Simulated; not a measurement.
# Fe2Nb2O8, PBE +U: a self-consistent calculation at fixed positions

Program: an electronic-structure code (development build), plane waves with its own PAW datasets. The cell is strained, with displaced atoms. It was generated, and needn't be a real material.

## Input

Lengths are in Å, energies in eV and positions fractional. Keys for the starting density, mixing and convergence are left out.

```yaml
crystal:
  lattice:
    - [0.095367, 3.869094, 0.008967]
    - [6.126087, -1.778915, -0.078556]
    - [2.068017, 0.035343, -6.470061]
  atoms:
    - { symbol: Fe, position: [0.200215, 0.400741, 0.192991], spin: 4.0 }
    - { symbol: Fe, position: [0.8058, 0.616827, 0.79823], spin: -4.0 }
    - { symbol: Nb, position: [0.110896, 0.204032, 0.75813], spin: 1.0 }
    - { symbol: Nb, position: [0.892598, 0.805293, 0.217483], spin: -1.0 }
    - { symbol: O, position: [0.264783, 0.517375, 0.84765], spin: 0.0 }
    - { symbol: O, position: [0.744969, 0.487989, 0.132224], spin: 0.0 }
    - { symbol: O, position: [0.379788, 0.727325, 0.203639], spin: 0.0 }
    - { symbol: O, position: [0.64338, 0.2637, 0.809743], spin: 0.0 }
    - { symbol: O, position: [0.052528, 0.122401, 0.132354], spin: 0.0 }
    - { symbol: O, position: [0.922219, 0.890432, 0.864916], spin: 0.0 }
    - { symbol: O, position: [0.123715, 0.262752, 0.487159], spin: 0.0 }
    - { symbol: O, position: [0.868742, 0.729612, 0.520008], spin: 0.0 }
kpoints:
  mp_grid: { grid: [5, 3, 3], shift: [0.5, 0.5, 0.5] }
magnetization:
  spin_polarized: true
scf:
  occupations: { method: fermi_dirac }
hamiltonian:
  pseudopotentials: { kind: paw }
  xc: pbe
  hubbard:
    projectors: all-electron-ortho-atomic
    sites: [{ species: Fe, l: d, u_eff: 5.89 }]
total_charge: -2
basis:
  ecutwfc: 420
```

## Result

- Free energy: -22586.2174 eV per cell, -1882.1848 eV per atom (its zero depends on the PAW datasets)
- Energy extrapolated to zero smearing: -22586.2124 eV per cell
- Valence electrons: 108
- k-points at the start of the run: 23
- Spin: collinear
- Total spin moment of the cell: about 0.0 μB

Electrons near each atom are the smooth valence density's integral over a sphere (radii in Å: Fe 1.40, Nb 1.40, O 0.95). The spheres may overlap, only waves up to 11 Å⁻¹ are summed, and the values aren't ionic charges. The spin moments are the program's own, from other spheres that don't overlap.

| Atom | Electrons | Spin moment, μB |
|---|---|---|
| Fe 1 | 16.23 | 3.23 |
| Fe 2 | 16.43 | -3.13 |
| Nb 3 | 12.46 | -0.01 |
| Nb 4 | 12.09 | 0.00 |
| O 5 | 5.76 | -0.03 |
| O 6 | 5.79 | 0.06 |
| O 7 | 5.83 | 0.02 |
| O 8 | 5.79 | -0.01 |
| O 9 | 5.83 | 0.00 |
| O 10 | 5.87 | -0.03 |
| O 11 | 5.87 | 0.01 |
| O 12 | 5.77 | -0.01 |

Long-wave Fourier components of the smooth valence density, as its integral over the cell times exp(-iG·r), in electrons:

| h k l | d, Å | Re | Im |
|---|---|---|---|
| 0 0 1 | 6.445 | 19.4 | 1.16 |
| 0 1 0 | 5.853 | -21.1 | 0.85 |
| 0 1 1 | 5.232 | -1.80 | 0.99 |
| 0 1 -1 | 3.779 | -9.46 | 0.23 |
| 1 0 0 | 3.725 | 29.5 | 1.09 |
| 1 -1 0 | 3.618 | 30.8 | 2.43 |
| 1 0 1 | 3.367 | -14.1 | 2.01 |
| 1 -1 -1 | 3.303 | -13.8 | -0.44 |
| 0 1 2 | 3.297 | 6.27 | -0.15 |
| 0 0 2 | 3.222 | -33.4 | -3.13 |
| 1 0 -1 | 3.100 | 15.1 | 0.46 |
| 0 2 1 | 3.052 | 34.5 | -1.02 |
| 1 -1 1 | 3.025 | 16.9 | 1.03 |
| 0 2 0 | 2.926 | -13.3 | -1.30 |

This state isn't known to be the ground state.
